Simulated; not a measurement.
# Cu2Si2Sr, r2SCANh: a self-consistent calculation at fixed positions

Program: an electronic-structure code (development build), plane waves with its own PAW datasets. The cell is strained, with displaced atoms. It was generated, and needn't be a real material.

## Input

Lengths are in Å, energies in eV and positions fractional. Keys for the starting density, mixing and convergence are left out.

```yaml
crystal:
  lattice:
    - [0.000208, 4.257407, -9.3e-05]
    - [4.261799, 0.000208, 0.001957]
    - [2.128674, 2.128918, -5.06809]
  atoms:
    - { symbol: Cu, position: [0.772831, 0.27778, 0.482635], spin: 1.0 }
    - { symbol: Cu, position: [0.213975, 0.791646, 0.486369], spin: 1.0 }
    - { symbol: Si, position: [0.364407, 0.38681, 0.24977] }
    - { symbol: Si, position: [0.661089, 0.660896, 0.695951] }
    - { symbol: Sr, position: [0.966532, 0.932784, 0.057636] }
kpoints:
  mp_grid: { grid: [3, 3, 2], shift: [0, 0, 0] }
magnetization:
  spin_polarized: true
scf:
  occupations: { method: fermi_dirac, width: 0.0238 }
hamiltonian:
  pseudopotentials: { kind: paw }
  xc: r2scanh
basis:
  ecutwfc: 500
```

## Result

The hybrid ran on the mesh above. Its free energy and density were then corrected to a 5×5×4 mesh, by adding the change that an r2SCAN run showed between the two meshes.

- Free energy: -18094.5505 eV per cell, -3618.9101 eV per atom (its zero depends on the PAW datasets)
- Valence electrons: 56
- k-points at the start of the run: 10
- Spin: collinear
- Total spin moment of the cell: about 0.0 μB

Electrons near each atom are the smooth valence density's integral over a sphere (radii in Å: Cu 1.40, Si 1.40, Sr 1.40). The spheres may overlap, only waves up to 11 Å⁻¹ are summed, and the values aren't ionic charges. The spin moments are the program's own, from other spheres that don't overlap.

| Atom | Electrons | Spin moment, μB |
|---|---|---|
| Cu 1 | 18.84 | 0.01 |
| Cu 2 | 18.87 | 0.01 |
| Si 3 | 3.37 | 0.01 |
| Si 4 | 3.41 | 0.01 |
| Sr 5 | 8.12 | 0.01 |

Long-wave Fourier components of the smooth valence density, as the integral over the cell of the density times exp(-iG·r), in electrons:

| h k l | d, Å | Re | Im |
|---|---|---|---|
| 0 0 1 | 5.069 | -28.2 | -6.08 |
| 0 1 0 | 3.930 | 4.43 | 2.58 |
| 0 1 1 | 3.928 | 1.83 | 0.55 |
| 1 0 1 | 3.925 | -2.17 | -1.93 |
| 1 0 0 | 3.925 | 9.60 | 1.70 |
| 1 1 1 | 3.012 | -22.4 | 3.40 |
| 1 -1 0 | 3.012 | -20.9 | -8.17 |
| 0 1 -1 | 2.649 | 3.04 | 2.65 |
| 1 0 2 | 2.647 | 8.78 | -0.57 |
| 1 0 -1 | 2.647 | -0.93 | 2.09 |
| 0 1 2 | 2.647 | 6.72 | -0.95 |
| 1 1 0 | 2.590 | 29.2 | -2.41 |
| 1 -1 1 | 2.590 | 27.8 | 7.22 |
| 1 1 2 | 2.589 | 30.5 | 0.11 |

This state isn't known to be the ground state. The atoms' spin moments are those before the correction to the finer mesh.
